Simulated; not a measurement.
# Sr4As8Cu16, r2SCAN: a self-consistent calculation at fixed positions

Program: an electronic-structure code (development build), plane waves with its own PAW datasets. The cell is a slab in vacuum. It was generated, and needn't be a real material.

## Input

Lengths are in Å, energies in eV and positions fractional. Keys for the starting density, mixing and convergence are left out.

```yaml
crystal:
  lattice:
    - [8.316841, 0.0, 0.0]
    - [-2.061599, -6.992218, 0.0]
    - [0.0, 0.0, 23.53383689]
  atoms:
    - { symbol: Sr, position: [0.98442, 0.239604, 0.36414533] }
    - { symbol: Sr, position: [0.985288, 0.761868, 0.45488622] }
    - { symbol: Sr, position: [0.011707, 0.269067, 0.54518603] }
    - { symbol: Sr, position: [0.999974, 0.770937, 0.62918715] }
    - { symbol: As, position: [0.759684, 0.506917, 0.36567442] }
    - { symbol: As, position: [0.7429, 0.017893, 0.45942478] }
    - { symbol: As, position: [0.746902, 0.51986, 0.53855211] }
    - { symbol: As, position: [0.745328, 0.051088, 0.63623611] }
    - { symbol: As, position: [0.274085, 0.002601, 0.3636135] }
    - { symbol: As, position: [0.26294, 0.497036, 0.44940416] }
    - { symbol: As, position: [0.252039, 0.007205, 0.53325321] }
    - { symbol: As, position: [0.259619, 0.511943, 0.62890065] }
    - { symbol: Cu, position: [0.443223, 0.419828, 0.36487543] }
    - { symbol: Cu, position: [0.43678, 0.877683, 0.44269715] }
    - { symbol: Cu, position: [0.444426, 0.421367, 0.53126622] }
    - { symbol: Cu, position: [0.427677, 0.888179, 0.63073977] }
    - { symbol: Cu, position: [0.557819, 0.088383, 0.36426799] }
    - { symbol: Cu, position: [0.577734, 0.584986, 0.44955791] }
    - { symbol: Cu, position: [0.585023, 0.147168, 0.54141959] }
    - { symbol: Cu, position: [0.598469, 0.633788, 0.63881793] }
    - { symbol: Cu, position: [0.303896, 0.738399, 0.36118207] }
    - { symbol: Cu, position: [0.320367, 0.216746, 0.4623225] }
    - { symbol: Cu, position: [0.323122, 0.728915, 0.54406862] }
    - { symbol: Cu, position: [0.327819, 0.215251, 0.63271751] }
    - { symbol: Cu, position: [0.66231, 0.818704, 0.37040874] }
    - { symbol: Cu, position: [0.695552, 0.314663, 0.45966591] }
    - { symbol: Cu, position: [0.682474, 0.821955, 0.53991822] }
    - { symbol: Cu, position: [0.703723, 0.33442, 0.63399624] }
kpoints:
  mp_grid: { grid: [3, 3, 1], shift: [0.0, 0.0, 0.0] }
magnetization:
  spin_polarized: false
scf:
  occupations: { method: fermi_dirac, width: 0.0125 }
  lower_state_search: "off"
hamiltonian:
  pseudopotentials: { kind: paw }
  xc: r2scan
efield:
  axis: 3
  dipole_correction: true
  amplitude: 0.0
basis:
  ecutwfc: 500
```

## Result

- Free energy: -159237.5919 eV per cell, -5687.0569 eV per atom (its zero depends on the PAW datasets)
- Energy extrapolated to zero smearing: -159237.5915 eV per cell
- Valence electrons: 464
- k-points at the start of the run: 5
- Spin: not polarised

Electrons near each atom are the smooth valence density's integral over a sphere (radii in Å: Sr 1.40, As 1.40, Cu 1.40). The spheres may overlap, only waves up to 11 Å⁻¹ are summed, and the values aren't ionic charges.

| Atom | Electrons |
|---|---|
| Sr 1 | 7.98 |
| Sr 2 | 8.08 |
| Sr 3 | 8.06 |
| Sr 4 | 7.99 |
| As 5 | 14.11 |
| As 6 | 14.37 |
| As 7 | 14.34 |
| As 8 | 14.12 |
| As 9 | 14.53 |
| As 10 | 14.28 |
| As 11 | 14.31 |
| As 12 | 14.09 |
| Cu 13 | 18.33 |
| Cu 14 | 18.66 |
| Cu 15 | 18.71 |
| Cu 16 | 18.35 |
| Cu 17 | 18.56 |
| Cu 18 | 18.74 |
| Cu 19 | 18.57 |
| Cu 20 | 18.26 |
| Cu 21 | 18.82 |
| Cu 22 | 18.91 |
| Cu 23 | 18.66 |
| Cu 24 | 18.28 |
| Cu 25 | 18.48 |
| Cu 26 | 18.85 |
| Cu 27 | 18.62 |
| Cu 28 | 18.58 |

Long-wave Fourier components of the smooth valence density, as its integral over the cell times exp(-iG·r), in electrons:

| h k l | d, Å | Re | Im |
|---|---|---|---|
| 0 0 1 | 23.534 | -375 | -5.91 |
| 0 0 2 | 11.767 | 168 | 8.51 |
| 1 0 0 | 7.977 | -160 | 9.11 |
| 0 0 3 | 7.845 | 27.5 | -7.18 |
| 1 0 1 | 7.555 | 123 | -1.09 |
| 1 0 -1 | 7.555 | 135 | -14.5 |
| 0 1 0 | 6.992 | -2.61 | 3.05 |
| 0 1 1 | 6.703 | 11.5 | -5.62 |
| 0 1 -1 | 6.703 | -4.71 | 4.15 |
| 1 0 2 | 6.603 | -51.3 | -5.46 |
| 1 0 -2 | 6.603 | -62.9 | 15.0 |
| 1 -1 0 | 6.199 | -8.31 | -2.39 |
| 0 1 2 | 6.011 | -14.9 | 0.07 |
| 0 1 -2 | 6.011 | 4.89 | -10.0 |

This state isn't known to be the ground state.
